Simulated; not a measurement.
# PtI2Cl6, PBE: a self-consistent calculation at fixed positions

Program: an electronic-structure code (development build), plane waves with its own PAW datasets. The cell is a known structure type with other elements put in, at an estimated volume. It was generated, and needn't be a real material.

## Input

Lengths are in Å, energies in eV and positions fractional. Keys for the starting density, mixing and convergence are left out.

```yaml
crystal:
  lattice:
    - [0.0, 5.087725, 5.087725]
    - [5.087725, 0.0, 5.087725]
    - [5.087725, 5.087725, 0.0]
  atoms:
    - { symbol: Pt, position: [0.0, 0.0, 0.0] }
    - { symbol: I, position: [0.25, 0.25, 0.25] }
    - { symbol: I, position: [0.75, 0.75, 0.75] }
    - { symbol: Cl, position: [0.77, 0.23, 0.23] }
    - { symbol: Cl, position: [0.23, 0.77, 0.23] }
    - { symbol: Cl, position: [0.23, 0.77, 0.77] }
    - { symbol: Cl, position: [0.77, 0.23, 0.77] }
    - { symbol: Cl, position: [0.23, 0.23, 0.77] }
    - { symbol: Cl, position: [0.77, 0.77, 0.23] }
kpoints:
  mp_grid: { grid: [3, 3, 3], shift: [0.0, 0.0, 0.0] }
magnetization:
  spin_polarized: false
scf:
  occupations: { method: fermi_dirac }
  lower_state_search: "off"
hamiltonian:
  pseudopotentials: { kind: paw }
  xc: pbe
basis:
  ecutwfc: 420
```

## Result

- Free energy: -34026.3346 eV per cell, -3780.7038 eV per atom (its zero depends on the PAW datasets)
- Energy extrapolated to zero smearing: -34026.1363 eV per cell
- Valence electrons: 94
- k-points at the start of the run: 4
- Spin: not polarised

Electrons near each atom are the smooth valence density's integral over a sphere (radii in Å: Pt 1.40, I 1.40, Cl 1.28). The spheres may overlap, only waves up to 11 Å⁻¹ are summed, and the values aren't ionic charges.

| Atom | Electrons |
|---|---|
| Pt 1 | 17.08 |
| I 2 | 14.80 |
| I 3 | 14.80 |
| Cl 4 | 6.13 |
| Cl 5 | 6.13 |
| Cl 6 | 6.13 |
| Cl 7 | 6.13 |
| Cl 8 | 6.13 |
| Cl 9 | 6.13 |

Long-wave Fourier components of the smooth valence density, as its integral over the cell times exp(-iG·r), in electrons:

| h k l | d, Å | Re | Im |
|---|---|---|---|
| 0 0 1 | 5.875 | 19.8 | 0.00 |
| 0 1 0 | 5.875 | 19.8 | 0.00 |
| 1 0 0 | 5.875 | 19.8 | 0.00 |
| 1 1 1 | 5.875 | 19.8 | 0.00 |
| 0 1 1 | 5.088 | -1.69 | 0.00 |
| 1 0 1 | 5.088 | -1.69 | 0.00 |
| 1 1 0 | 5.088 | -1.69 | 0.00 |
| 1 2 1 | 3.598 | 27.1 | 0.00 |
| 2 1 1 | 3.598 | 27.1 | 0.00 |
| 0 1 -1 | 3.598 | 27.1 | 0.00 |
| 1 0 -1 | 3.598 | 27.1 | 0.00 |
| 1 1 2 | 3.598 | 27.1 | 0.00 |
| 1 -1 0 | 3.598 | 27.1 | 0.00 |
| 0 1 2 | 3.068 | 10.0 | 0.00 |

This state isn't known to be the ground state.
